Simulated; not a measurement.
# CoSc3C4, HSE06: a self-consistent calculation at fixed positions

Program: an electronic-structure code (development build), plane waves with its own PAW datasets. The cell is a known structure type with other elements put in, then strained and with its atoms displaced. It was generated, and needn't be a real material.

## Input

Lengths are in Å, energies in eV and positions fractional. Keys for the starting density, mixing and convergence are left out.

```yaml
crystal:
  lattice:
    - [-0.002447, 4.441561, 0.000384]
    - [3.419086, -0.001882, -0.000357]
    - [1.70896, 2.219309, -6.132243]
  atoms:
    - { symbol: Co, position: [0.000327, 0.496549, 0.996804] }
    - { symbol: Sc, position: [0.485142, 0.011808, 0.000888] }
    - { symbol: Sc, position: [0.802587, 0.797985, 0.384434] }
    - { symbol: Sc, position: [0.199719, 0.172457, 0.615539] }
    - { symbol: C, position: [0.458091, 0.610852, 0.7573] }
    - { symbol: C, position: [0.794781, 0.625381, 0.752693] }
    - { symbol: C, position: [0.530592, 0.357696, 0.260873] }
    - { symbol: C, position: [0.208434, 0.37305, 0.2556] }
kpoints:
  mp_grid: { grid: [3, 3, 2], shift: [0, 0, 0] }
magnetization:
  spin_polarized: false
scf:
  occupations: { method: cold, width: 0.0435 }
hamiltonian:
  pseudopotentials: { kind: paw }
  xc: hse06
basis:
  ecutwfc: 420
```

## Result

The hybrid ran on the mesh above. Its free energy and density were then corrected to a 4×6×3 mesh, by adding the change that a PBE run showed between the two meshes.

- Free energy: -12538.9069 eV per cell, -1567.3634 eV per atom (its zero depends on the PAW datasets)
- Valence electrons: 66
- k-points at the start of the run: 10
- Spin: not polarised

Electrons near each atom are the smooth valence density's integral over a sphere (radii in Å: Co 1.39, Sc 1.40, C 1.06). The spheres may overlap, only waves up to 11 Å⁻¹ are summed, and the values aren't ionic charges.

| Atom | Electrons |
|---|---|
| Co 1 | 17.03 |
| Sc 2 | 9.80 |
| Sc 3 | 9.72 |
| Sc 4 | 9.76 |
| C 5 | 4.07 |
| C 6 | 4.03 |
| C 7 | 4.10 |
| C 8 | 4.10 |

Long-wave Fourier components of the smooth valence density, as its integral over the cell times exp(-iG·r), in electrons:

| h k l | d, Å | Re | Im |
|---|---|---|---|
| 0 0 1 | 6.132 | 11.0 | 0.27 |
| 1 0 0 | 4.176 | 7.37 | -1.05 |
| 1 0 1 | 4.176 | 8.41 | -0.30 |
| 0 1 1 | 3.294 | -9.32 | -0.76 |
| 0 1 0 | 3.293 | -8.44 | -0.71 |
| 0 0 2 | 3.066 | 11.1 | 1.26 |
| 1 0 -1 | 3.008 | -1.08 | -0.85 |
| 1 0 2 | 3.008 | -1.69 | -0.24 |
| 1 -1 0 | 2.711 | -1.87 | -2.00 |
| 1 1 1 | 2.708 | -1.91 | 0.57 |
| 0 1 2 | 2.623 | -9.83 | -2.30 |
| 0 1 -1 | 2.623 | -10.1 | -0.80 |
| 1 -1 -1 | 2.480 | -24.9 | 0.34 |
| 1 -1 1 | 2.479 | -23.8 | 0.20 |

This state isn't known to be the ground state.
